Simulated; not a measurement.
# B3NaBa4N6, r2SCAN: a self-consistent calculation at fixed positions

Program: an electronic-structure code (development build), plane waves with its own PAW datasets. The cell is strained, with displaced atoms. It was generated, and needn't be a real material.

## Input

Lengths are in Å, energies in eV and positions fractional. Keys for the starting density, mixing and convergence are left out.

```yaml
crystal:
  lattice:
    - [-4.050067, 4.149177, 4.032997]
    - [4.090818, -4.194018, 4.11859]
    - [3.972416, 4.116367, -4.077838]
  atoms:
    - { symbol: B, position: [0.996491, 0.502632, 0.504611] }
    - { symbol: B, position: [0.49747, 0.993797, 0.496769] }
    - { symbol: B, position: [0.498472, 0.490306, 0.003851] }
    - { symbol: Na, position: [0.009178, 0.010686, 0.007087] }
    - { symbol: Ba, position: [0.503223, 0.493088, 0.49313] }
    - { symbol: Ba, position: [0.507863, 0.011192, 0.004682] }
    - { symbol: Ba, position: [0.004538, 0.001839, 0.49126] }
    - { symbol: Ba, position: [0.008684, 0.500884, 0.991682] }
    - { symbol: "N", position: [0.999691, 0.315461, 0.330417] }
    - { symbol: "N", position: [0.327714, 0.008722, 0.337574] }
    - { symbol: "N", position: [0.989823, 0.663609, 0.655689] }
    - { symbol: "N", position: [0.669189, 0.010122, 0.674332] }
    - { symbol: "N", position: [0.328852, 0.327718, 0.000484] }
    - { symbol: "N", position: [0.686141, 0.679926, 0.998317] }
kpoints:
  mp_grid: { grid: [3, 3, 3], shift: [0.5, 0.0, 0.0] }
magnetization:
  spin_polarized: false
scf:
  occupations: { method: fermi_dirac }
  lower_state_search: "off"
hamiltonian:
  pseudopotentials: { kind: paw }
  xc: r2scan
basis:
  ecutwfc: 500
```

## Result

- Free energy: -28139.9325 eV per cell, -2009.9952 eV per atom (its zero depends on the PAW datasets)
- Energy extrapolated to zero smearing: -28139.9325 eV per cell
- Valence electrons: 88
- k-points at the start of the run: 14
- Spin: not polarised

Electrons near each atom are the smooth valence density's integral over a sphere (radii in Å: B 1.15, Na 1.40, Ba 1.40, N 1.02). The spheres may overlap, only waves up to 11 Å⁻¹ are summed, and the values aren't ionic charges.

| Atom | Electrons |
|---|---|
| B 1 | 4.18 |
| B 2 | 3.97 |
| B 3 | 3.76 |
| Na 4 | 8.27 |
| Ba 5 | 7.35 |
| Ba 6 | 7.34 |
| Ba 7 | 7.36 |
| Ba 8 | 7.34 |
| N 9 | 4.90 |
| N 10 | 4.96 |
| N 11 | 5.12 |
| N 12 | 5.00 |
| N 13 | 5.06 |
| N 14 | 4.80 |

Long-wave Fourier components of the smooth valence density, as the integral over the cell of the density times exp(-iG·r), in electrons:

| h k l | d, Å | Re | Im |
|---|---|---|---|
| 0 1 -1 | 5.835 | 6.39 | 0.68 |
| 1 -1 0 | 5.826 | 6.62 | -0.84 |
| 1 0 0 | 5.772 | 6.62 | -0.06 |
| 0 1 0 | 5.760 | 6.64 | -2.14 |
| 0 0 1 | 5.717 | 5.58 | -0.95 |
| 1 0 -1 | 5.704 | 6.47 | -0.01 |
| 1 -1 1 | 4.132 | 4.08 | -0.67 |
| 1 1 -1 | 4.075 | 3.54 | 2.13 |
| 1 -1 -1 | 4.031 | 4.17 | 2.62 |
| 1 -2 1 | 3.392 | -5.09 | -0.58 |
| 0 2 -1 | 3.363 | -6.28 | -0.75 |
| 2 -1 0 | 3.356 | -5.12 | -0.05 |
| 1 -2 0 | 3.349 | -6.55 | 0.74 |
| 0 1 -2 | 3.337 | -6.42 | 0.13 |

This state isn't known to be the ground state.
